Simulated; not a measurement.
# SmN, r2SCAN +U with spin-orbit coupling: a self-consistent calculation at fixed positions

Program: an electronic-structure code (development build), plane waves with its own PAW datasets. The cell is a known structure type with other elements put in, at an estimated volume. It was generated, and needn't be a real material.

## Input

Lengths are in Å, energies in eV and positions fractional. Keys for the starting density, mixing and convergence are left out.

```yaml
crystal:
  lattice:
    - [0.0, 2.40989662, 2.40989662]
    - [2.40989662, 0.0, 2.40989662]
    - [2.40989662, 2.40989662, 0.0]
  atoms:
    - { symbol: Sm, position: [0.0, 0.0, 0.0] }
    - { symbol: "N", position: [0.5, 0.5, 0.5] }
kpoints:
  mp_grid: { grid: [6, 6, 6], shift: [0.0, 0.0, 0.0] }
magnetization:
  noncollinear: true
  spin_orbit: true
scf:
  occupations: { method: fermi_dirac, width: 0.0995 }
hamiltonian:
  pseudopotentials: { kind: paw_fr }
  xc: r2scan
  hubbard:
    projectors: all-electron-ortho-atomic
    sites: [{ species: Sm, l: f, u_eff: 5.78 }]
basis:
  ecutwfc: 500
```

## Result

- Free energy: -8621.5633 eV per cell, -4310.7816 eV per atom (its zero depends on the PAW datasets)
- Energy extrapolated to zero smearing: -8621.5172 eV per cell
- Valence electrons: 21
- k-points at the start of the run: 112 (the crystal's symmetry wasn't imposed)
- Spin: spinor wavefunctions, with every site's spin moment under 0.01 μB

Electrons near each atom are the smooth valence density's integral over a sphere (radii in Å: Sm 1.40, N 1.02). The spheres may overlap, only waves up to 11 Å⁻¹ are summed, and the values aren't ionic charges.

| Atom | Electrons |
|---|---|
| Sm 1 | 13.95 |
| N 2 | 4.94 |

Eigenvalues of the Hubbard occupation matrices (spin and orbital together):

- Sm 1 4f: 0.01 0.01 0.01 0.01 0.01 0.01 0.02 0.02 0.62 0.62 0.98 0.98 0.99 0.99

Long-wave Fourier components of the smooth valence density, as its integral over the cell times exp(-iG·r), in electrons:

| h k l | d, Å | Re | Im |
|---|---|---|---|
| 0 0 1 | 2.783 | 4.71 | 0.00 |
| 0 1 0 | 2.783 | 4.75 | 0.00 |
| 1 0 0 | 2.783 | 4.71 | 0.00 |
| 1 1 1 | 2.783 | 4.71 | 0.00 |
| 0 1 1 | 2.410 | 9.60 | 0.00 |
| 1 0 1 | 2.410 | 9.60 | 0.00 |
| 1 1 0 | 2.410 | 9.60 | 0.00 |
| 0 1 -1 | 1.704 | 5.04 | 0.00 |
| 1 0 -1 | 1.704 | 5.06 | 0.00 |
| 1 1 2 | 1.704 | 5.06 | 0.00 |
| 1 2 1 | 1.704 | 5.04 | 0.00 |
| 1 -1 0 | 1.704 | 5.04 | 0.00 |
| 2 1 1 | 1.704 | 5.06 | 0.00 |
| 0 1 2 | 1.453 | 1.42 | 0.00 |

A later search on this cell and these settings reached a state 2980 meV per atom lower, so the state above isn't the ground state. An open f shell has many self-consistent states, and a run often ends in a higher one.
